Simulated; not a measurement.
# PdRb2Sb6, r2SCAN: a self-consistent calculation at fixed positions

Program: an electronic-structure code (development build), plane waves with its own PAW datasets. The cell is a known structure type with other elements put in, then strained and with its atoms displaced. It was generated, and needn't be a real material.

## Input

Lengths are in Å, energies in eV and positions fractional. Keys for the starting density, mixing and convergence are left out.

```yaml
crystal:
  lattice:
    - [0.109353, 5.243408, 5.046123]
    - [4.612731, 0.228932, 4.926544]
    - [4.967216, 5.478313, -0.125553]
  atoms:
    - { symbol: Pd, position: [0.02515, 0.035472, 0.950871] }
    - { symbol: Rb, position: [0.237225, 0.217852, 0.230687] }
    - { symbol: Rb, position: [0.760613, 0.718103, 0.77355] }
    - { symbol: Sb, position: [0.755122, 0.267753, 0.282905] }
    - { symbol: Sb, position: [0.234431, 0.747207, 0.248706] }
    - { symbol: Sb, position: [0.213309, 0.7205, 0.800169] }
    - { symbol: Sb, position: [0.733058, 0.237264, 0.724898] }
    - { symbol: Sb, position: [0.358481, 0.221512, 0.715862] }
    - { symbol: Sb, position: [0.755913, 0.734532, 0.275495] }
kpoints:
  mp_grid: { grid: [3, 4, 3], shift: [0.0, 0.5, 0.0] }
magnetization:
  spin_polarized: false
scf:
  occupations: { method: methfessel_paxton, width: 0.0556 }
  lower_state_search: "off"
hamiltonian:
  pseudopotentials: { kind: paw }
  xc: r2scan
basis:
  ecutwfc: 500
```

## Result

- Free energy: -52534.8842 eV per cell, -5837.2094 eV per atom (its zero depends on the PAW datasets)
- Energy extrapolated to zero smearing: -52534.8838 eV per cell
- Valence electrons: 126
- k-points at the start of the run: 18
- Spin: not polarised

Electrons near each atom are the smooth valence density's integral over a sphere (radii in Å: Pd 1.40, Rb 1.40, Sb 1.40). The spheres may overlap, only waves up to 11 Å⁻¹ are summed, and the values aren't ionic charges.

| Atom | Electrons |
|---|---|
| Pd 1 | 17.68 |
| Rb 2 | 7.58 |
| Rb 3 | 7.57 |
| Sb 4 | 13.05 |
| Sb 5 | 13.03 |
| Sb 6 | 13.25 |
| Sb 7 | 13.09 |
| Sb 8 | 13.12 |
| Sb 9 | 13.00 |

Long-wave Fourier components of the smooth valence density, as its integral over the cell times exp(-iG·r), in electrons:

| h k l | d, Å | Re | Im |
|---|---|---|---|
| 0 0 1 | 6.050 | 11.8 | 4.15 |
| 1 1 1 | 5.839 | 2.29 | -1.19 |
| 1 0 0 | 5.680 | 12.3 | 0.61 |
| 0 1 0 | 5.489 | 13.3 | -3.31 |
| 1 0 1 | 5.229 | 25.2 | -13.9 |
| 1 1 0 | 5.044 | 25.6 | 3.50 |
| 0 1 1 | 4.716 | 25.6 | 10.9 |
| 1 1 2 | 3.676 | 4.81 | 2.83 |
| 2 1 1 | 3.635 | 6.54 | 1.59 |
| 0 1 -1 | 3.626 | -0.03 | -0.26 |
| 1 0 -1 | 3.534 | 6.90 | -5.65 |
| 1 2 1 | 3.362 | 1.77 | 7.90 |
| 1 -1 0 | 3.350 | -0.92 | -11.9 |
| 1 0 2 | 3.214 | 9.50 | 6.85 |

This state isn't known to be the ground state.
